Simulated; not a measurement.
# Lu2Te2O2, RPBE with spin-orbit coupling: a self-consistent calculation at fixed positions

Program: an electronic-structure code (development build), plane waves with its own PAW datasets. The cell is a known structure type with other elements put in, then strained and with its atoms displaced. It was generated, and needn't be a real material.

## Input

Lengths are in Å, energies in eV and positions fractional. Keys for the starting density, mixing and convergence are left out.

```yaml
crystal:
  lattice:
    - [3.877007, 0.042365, -0.073997]
    - [0.042365, 3.997896, 0.047165]
    - [-0.13531, 0.086247, 7.352694]
  atoms:
    - { symbol: Lu, position: [0.214534, 0.249959, 0.178416] }
    - { symbol: Lu, position: [0.728364, 0.75316, 0.820128] }
    - { symbol: Te, position: [0.264862, 0.259209, 0.648672] }
    - { symbol: Te, position: [0.7553, 0.739194, 0.373445] }
    - { symbol: O, position: [0.768309, 0.239875, 0.015296] }
    - { symbol: O, position: [0.248878, 0.800168, 0.015099] }
kpoints:
  mp_grid: { grid: [5, 5, 3], shift: [0.5, 0.5, 0.5] }
magnetization:
  noncollinear: true
  spin_orbit: true
scf:
  occupations: { method: fermi_dirac }
hamiltonian:
  pseudopotentials: { kind: paw_fr }
  xc: rpbe
basis:
  ecutwfc: 420
```

## Result

- Free energy: -44651.2139 eV per cell, -7441.8690 eV per atom (its zero depends on the PAW datasets)
- Energy extrapolated to zero smearing: -44651.1631 eV per cell
- Valence electrons: 94
- k-points at the start of the run: 38
- Spin: spinor wavefunctions, with every site's spin moment under 0.01 μB

Electrons near each atom are the smooth valence density's integral over a sphere (radii in Å: Lu 1.40, Te 1.40, O 0.95). The spheres may overlap, only waves up to 11 Å⁻¹ are summed, and the values aren't ionic charges.

| Atom | Electrons |
|---|---|
| Lu 1 | 23.03 |
| Lu 2 | 22.83 |
| Te 3 | 14.19 |
| Te 4 | 14.14 |
| O 5 | 5.66 |
| O 6 | 5.64 |

Long-wave Fourier components of the smooth valence density, as its integral over the cell times exp(-iG·r), in electrons:

| h k l | d, Å | Re | Im |
|---|---|---|---|
| 0 0 1 | 7.347 | 12.7 | 0.27 |
| 0 1 0 | 3.996 | 0.88 | -0.28 |
| 1 0 0 | 3.874 | 1.60 | 0.30 |
| 0 0 2 | 3.674 | -17.5 | -1.71 |
| 0 1 1 | 3.547 | -14.7 | -1.35 |
| 1 0 -1 | 3.482 | 18.6 | 5.89 |
| 0 1 -1 | 3.476 | 20.4 | -1.70 |
| 1 0 1 | 3.375 | -15.2 | -8.18 |
| 1 1 0 | 2.813 | -41.6 | -6.11 |
| 1 -1 0 | 2.751 | 40.9 | 4.36 |
| 0 1 2 | 2.738 | -40.6 | 1.79 |
| 1 0 -2 | 2.718 | 41.4 | 5.49 |
| 0 1 -2 | 2.673 | 42.9 | 2.09 |
| 1 1 -1 | 2.636 | 8.12 | -2.57 |

This state isn't known to be the ground state.
